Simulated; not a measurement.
# F6PtK2H, Hartree-Fock: a self-consistent calculation at fixed positions

Program: an electronic-structure code (development build), plane waves with its own PAW datasets. The cell is a crystal's, with a point defect. It was generated, and needn't be a real material.

## Input

Lengths are in Å, energies in eV and positions fractional. Keys for the starting density, mixing and convergence are left out.

```yaml
crystal:
  lattice:
    - [5.957163, -0.0022, -0.022912]
    - [-2.980487, 5.181528, 0.037208]
    - [-0.018457, 0.023954, 4.834796]
  atoms:
    - { symbol: F, position: [0.12084, 0.803793, 0.239125] }
    - { symbol: F, position: [0.135477, 0.293212, 0.279422] }
    - { symbol: F, position: [0.660303, 0.816148, 0.247466] }
    - { symbol: F, position: [0.855574, 0.138709, 0.733918] }
    - { symbol: F, position: [0.288602, 0.147113, 0.767464] }
    - { symbol: F, position: [0.842789, 0.703796, 0.759618] }
    - { symbol: Pt, position: [0.987883, 0.978844, 0.997348] }
    - { symbol: K, position: [0.317565, 0.665408, 0.732134] }
    - { symbol: K, position: [0.683875, 0.313981, 0.262815] }
    - { symbol: H, position: [0.882831, 0.884623, 0.511042] }
kpoints:
  mp_grid: { grid: [2, 2, 3], shift: [0, 0, 0] }
magnetization:
  spin_polarized: false
scf:
  occupations: { method: fermi_dirac, width: 0.0296 }
hamiltonian:
  pseudopotentials: { kind: paw }
  xc: hf
basis:
  ecutwfc: 420
```

## Result

The hybrid ran on the mesh above. Its free energy and density were then corrected to a 4×4×4 mesh, by adding the change that a PBE run showed between the two meshes.

- Free energy: -20244.9626 eV per cell, -2024.4963 eV per atom (its zero depends on the PAW datasets)
- Valence electrons: 79
- k-points at the start of the run: 8
- Spin: not polarised

Electrons near each atom are the smooth valence density's integral over a sphere (radii in Å: F 0.96, Pt 1.40, K 1.40, H 0.66). The spheres may overlap, only waves up to 11 Å⁻¹ are summed, and the values aren't ionic charges.

| Atom | Electrons |
|---|---|
| F 1 | 6.84 |
| F 2 | 6.80 |
| F 3 | 6.80 |
| F 4 | 6.84 |
| F 5 | 6.87 |
| F 6 | 6.90 |
| Pt 7 | 17.47 |
| K 8 | 7.78 |
| K 9 | 7.79 |
| H 10 | 0.22 |

Long-wave Fourier components of the smooth valence density, as the integral over the cell of the density times exp(-iG·r), in electrons:

| h k l | d, Å | Re | Im |
|---|---|---|---|
| 0 1 0 | 5.180 | 18.0 | 3.64 |
| 1 -1 0 | 5.166 | 17.9 | 1.16 |
| 1 0 0 | 5.163 | 20.9 | 1.70 |
| 0 0 1 | 4.835 | 12.1 | 0.14 |
| 0 1 1 | 3.552 | 11.4 | 5.60 |
| 1 -1 -1 | 3.550 | 13.3 | -6.53 |
| 1 0 -1 | 3.532 | 8.31 | 0.07 |
| 1 0 1 | 3.526 | 14.4 | 1.24 |
| 0 1 -1 | 3.517 | 13.6 | 0.52 |
| 1 -1 1 | 3.510 | 11.5 | -0.44 |
| 1 -2 0 | 2.989 | 10.6 | -1.70 |
| 1 1 0 | 2.987 | 9.89 | 2.02 |
| 2 -1 0 | 2.978 | 10.7 | -0.76 |
| 0 2 0 | 2.590 | -14.5 | -1.10 |

This state isn't known to be the ground state.
